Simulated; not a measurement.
# Cs2Cd2Si2S8, r2SCAN: a self-consistent calculation at fixed positions

Program: an electronic-structure code (development build), plane waves with its own PAW datasets. The cell is a known structure type with other elements put in, then strained and with its atoms displaced. It was generated, and needn't be a real material.

## Input

Lengths are in Å, energies in eV and positions fractional. Keys for the starting density, mixing and convergence are left out.

```yaml
crystal:
  lattice:
    - [-10.724583, -0.437462, -0.389414]
    - [-0.095406, -5.052349, 3.206493]
    - [0.336653, 5.151939, 3.365262]
  atoms:
    - { symbol: Cs, position: [0.017324, 0.968475, 0.99326] }
    - { symbol: Cs, position: [0.524631, 0.964266, 0.944821] }
    - { symbol: Cd, position: [0.246064, 0.605975, 0.277144] }
    - { symbol: Cd, position: [0.7698, 0.275465, 0.598676] }
    - { symbol: Si, position: [0.246959, 0.245442, 0.713185] }
    - { symbol: Si, position: [0.760334, 0.744974, 0.302081] }
    - { symbol: S, position: [0.591014, 0.929644, 0.448294] }
    - { symbol: S, position: [0.420497, 0.432308, 0.922134] }
    - { symbol: S, position: [0.915049, 0.947421, 0.485646] }
    - { symbol: S, position: [0.100811, 0.4483, 0.904211] }
    - { symbol: S, position: [0.243048, 0.932067, 0.693429] }
    - { symbol: S, position: [0.746531, 0.672912, 0.884006] }
    - { symbol: S, position: [0.237117, 0.214972, 0.335714] }
    - { symbol: S, position: [0.749687, 0.316636, 0.167929] }
kpoints:
  mp_grid: { grid: [2, 4, 3], shift: [0.0, 0.5, 0.5] }
magnetization:
  spin_polarized: false
scf:
  occupations: { method: fermi_dirac, width: 0.1388 }
  lower_state_search: "off"
hamiltonian:
  pseudopotentials: { kind: paw }
  xc: r2scan
total_charge: 2
basis:
  ecutwfc: 500
```

## Result

- Free energy: -36449.3231 eV per cell, -2603.5231 eV per atom (its zero depends on the PAW datasets)
- Energy extrapolated to zero smearing: -36448.9061 eV per cell
- Valence electrons: 112
- k-points at the start of the run: 12
- Spin: not polarised

Electrons near each atom are the smooth valence density's integral over a sphere (radii in Å: Cs 1.40, Cd 1.40, Si 1.40, S 1.32). The spheres may overlap, only waves up to 11 Å⁻¹ are summed, and the values aren't ionic charges.

| Atom | Electrons |
|---|---|
| Cs 1 | 6.71 |
| Cs 2 | 6.71 |
| Cd 3 | 18.64 |
| Cd 4 | 18.78 |
| Si 5 | 4.44 |
| Si 6 | 3.66 |
| S 7 | 5.23 |
| S 8 | 5.16 |
| S 9 | 5.45 |
| S 10 | 5.36 |
| S 11 | 5.64 |
| S 12 | 5.23 |
| S 13 | 5.22 |
| S 14 | 5.10 |

Long-wave Fourier components of the smooth valence density, as its integral over the cell times exp(-iG·r), in electrons:

| h k l | d, Å | Re | Im |
|---|---|---|---|
| 1 0 0 | 10.676 | 3.47 | 0.11 |
| 0 0 1 | 5.579 | -5.66 | -2.13 |
| 0 1 0 | 5.447 | -2.99 | -6.55 |
| 2 0 0 | 5.338 | -37.4 | -1.64 |
| 1 0 -1 | 5.173 | 14.8 | -10.0 |
| 0 1 -1 | 5.088 | -18.8 | -0.63 |
| 1 -1 0 | 4.883 | -16.2 | 12.6 |
| 1 1 0 | 4.822 | 16.4 | 8.44 |
| 1 1 -1 | 4.745 | -29.0 | 4.35 |
| 1 0 1 | 4.744 | -19.8 | -10.0 |
| 1 -1 1 | 4.454 | 27.3 | -1.92 |
| 2 0 -1 | 4.077 | 25.6 | -15.0 |
| 2 1 -1 | 3.842 | 11.1 | -2.74 |
| 2 -1 0 | 3.842 | 17.4 | -11.2 |

This state isn't known to be the ground state.
